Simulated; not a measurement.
# Si2HoCr2, PBE: a self-consistent calculation at fixed positions

Program: an electronic-structure code (development build), plane waves with its own PAW datasets. The cell matches entry 1521632 of the Crystallography Open Database, at 1.004 times its volume per atom.

## Input

Lengths are in Å, energies in eV and positions fractional. Keys for the starting density, mixing and convergence are left out.

```yaml
crystal:
  lattice:
    - [-1.94946704, 1.94946704, 5.31070102]
    - [1.94946704, -1.94946704, 5.31070102]
    - [1.94946704, 1.94946704, -5.31070102]
  atoms:
    - { symbol: Si, position: [0.3861, 0.3861, 0.0] }
    - { symbol: Si, position: [0.6139, 0.6139, 0.0] }
    - { symbol: Ho, position: [0.0, 0.0, 0.0], spin: 4.0 }
    - { symbol: Cr, position: [0.75, 0.25, 0.5], spin: -3.0 }
    - { symbol: Cr, position: [0.25, 0.75, 0.5], spin: 3.0 }
kpoints:
  mp_grid: { grid: [5, 5, 6], shift: [0.5, 0.5, 0.0] }
magnetization:
  spin_polarized: true
scf:
  occupations: { method: fermi_dirac }
hamiltonian:
  pseudopotentials: { kind: paw }
  xc: pbe
basis:
  ecutwfc: 420
```

## Result

- Free energy: -19348.6025 eV per cell, -3869.7205 eV per atom (its zero depends on the PAW datasets)
- Energy extrapolated to zero smearing: -19348.5246 eV per cell
- Valence electrons: 57
- k-points at the start of the run: 76 (the crystal's symmetry wasn't imposed)
- Spin: collinear
- Total spin moment of the cell: about 3.8 μB

Electrons near each atom are the smooth valence density's integral over a sphere (radii in Å: Si 1.40, Ho 1.40, Cr 1.40). The spheres may overlap, only waves up to 11 Å⁻¹ are summed, and the values aren't ionic charges. The spin moments are the program's own, from other spheres that don't overlap.

| Atom | Electrons | Spin moment, μB |
|---|---|---|
| Si 1 | 3.79 | 0.00 |
| Si 2 | 3.79 | 0.00 |
| Ho 3 | 18.91 | 3.72 |
| Cr 4 | 13.58 | -1.84 |
| Cr 5 | 13.58 | 1.85 |

Long-wave Fourier components of the smooth valence density, as its integral over the cell times exp(-iG·r), in electrons:

| h k l | d, Å | Re | Im |
|---|---|---|---|
| 1 1 -1 | 5.311 | -5.82 | 0.00 |
| 0 1 0 | 3.660 | 12.6 | 0.01 |
| 0 1 -1 | 3.660 | 12.6 | 0.00 |
| 1 0 0 | 3.660 | 12.6 | 0.00 |
| 1 0 -1 | 3.660 | 12.6 | 0.00 |
| 0 0 1 | 2.757 | -3.31 | 0.00 |
| 1 -1 0 | 2.757 | -3.31 | 0.00 |
| 2 2 -2 | 2.655 | 28.0 | 0.00 |
| 1 2 -2 | 2.621 | 12.9 | 0.00 |
| 1 2 -1 | 2.621 | 12.9 | 0.01 |
| 2 1 -2 | 2.621 | 12.9 | 0.00 |
| 2 1 -1 | 2.621 | 12.9 | 0.00 |
| 0 2 -1 | 2.447 | 27.6 | 0.00 |
| 1 1 0 | 2.447 | 27.6 | 0.00 |

This state isn't known to be the ground state. An open f shell has many self-consistent states, and a run often ends in a higher one.
